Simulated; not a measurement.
# Pd3LuB, PBEsol: a self-consistent calculation at fixed positions

Program: an electronic-structure code (development build), plane waves with its own PAW datasets. The cell matches entry 1511229 of the Crystallography Open Database, at 1.033 times its volume per atom.

## Input

Lengths are in Å, energies in eV and positions fractional. Keys for the starting density, mixing and convergence are left out.

```yaml
crystal:
  lattice:
    - [4.134605, 0.0, 0.0]
    - [0.0, 4.134605, 0.0]
    - [0.0, 0.0, 4.134605]
  atoms:
    - { symbol: Pd, position: [0.0, 0.5, 0.5] }
    - { symbol: Pd, position: [0.5, 0.0, 0.5] }
    - { symbol: Pd, position: [0.5, 0.5, 0.0] }
    - { symbol: Lu, position: [0.0, 0.0, 0.0] }
    - { symbol: B, position: [0.5, 0.5, 0.5] }
kpoints:
  mp_grid: { grid: [4, 4, 4], shift: [0.0, 0.0, 0.0] }
magnetization:
  spin_polarized: false
scf:
  occupations: { method: fermi_dirac }
  lower_state_search: "off"
hamiltonian:
  pseudopotentials: { kind: paw }
  xc: pbesol
basis:
  ecutwfc: 420
```

## Result

- Free energy: -35487.1529 eV per cell, -7097.4306 eV per atom (its zero depends on the PAW datasets)
- Energy extrapolated to zero smearing: -35487.0919 eV per cell
- Valence electrons: 82
- k-points at the start of the run: 10
- Spin: not polarised

Electrons near each atom are the smooth valence density's integral over a sphere (radii in Å: Pd 1.40, Lu 1.40, B 1.15). The spheres may overlap, only waves up to 11 Å⁻¹ are summed, and the values aren't ionic charges.

| Atom | Electrons |
|---|---|
| Pd 1 | 17.69 |
| Pd 2 | 17.69 |
| Pd 3 | 17.69 |
| Lu 4 | 22.93 |
| B 5 | 3.46 |

Long-wave Fourier components of the smooth valence density, as its integral over the cell times exp(-iG·r), in electrons:

| h k l | d, Å | Re | Im |
|---|---|---|---|
| 0 0 1 | 4.135 | 3.88 | 0.00 |
| 0 1 0 | 4.135 | 3.88 | 0.00 |
| 1 0 0 | 4.135 | 3.88 | 0.00 |
| 0 1 1 | 2.924 | 6.77 | 0.00 |
| 0 1 -1 | 2.924 | 6.77 | 0.00 |
| 1 0 1 | 2.924 | 6.77 | 0.00 |
| 1 0 -1 | 2.924 | 6.77 | 0.00 |
| 1 1 0 | 2.924 | 6.77 | 0.00 |
| 1 -1 0 | 2.924 | 6.77 | 0.00 |
| 1 1 1 | 2.387 | 41.7 | 0.00 |
| 1 1 -1 | 2.387 | 41.7 | 0.00 |
| 1 -1 1 | 2.387 | 41.7 | 0.00 |
| 1 -1 -1 | 2.387 | 41.7 | 0.00 |
| 0 0 2 | 2.067 | 36.7 | 0.00 |

This state isn't known to be the ground state.
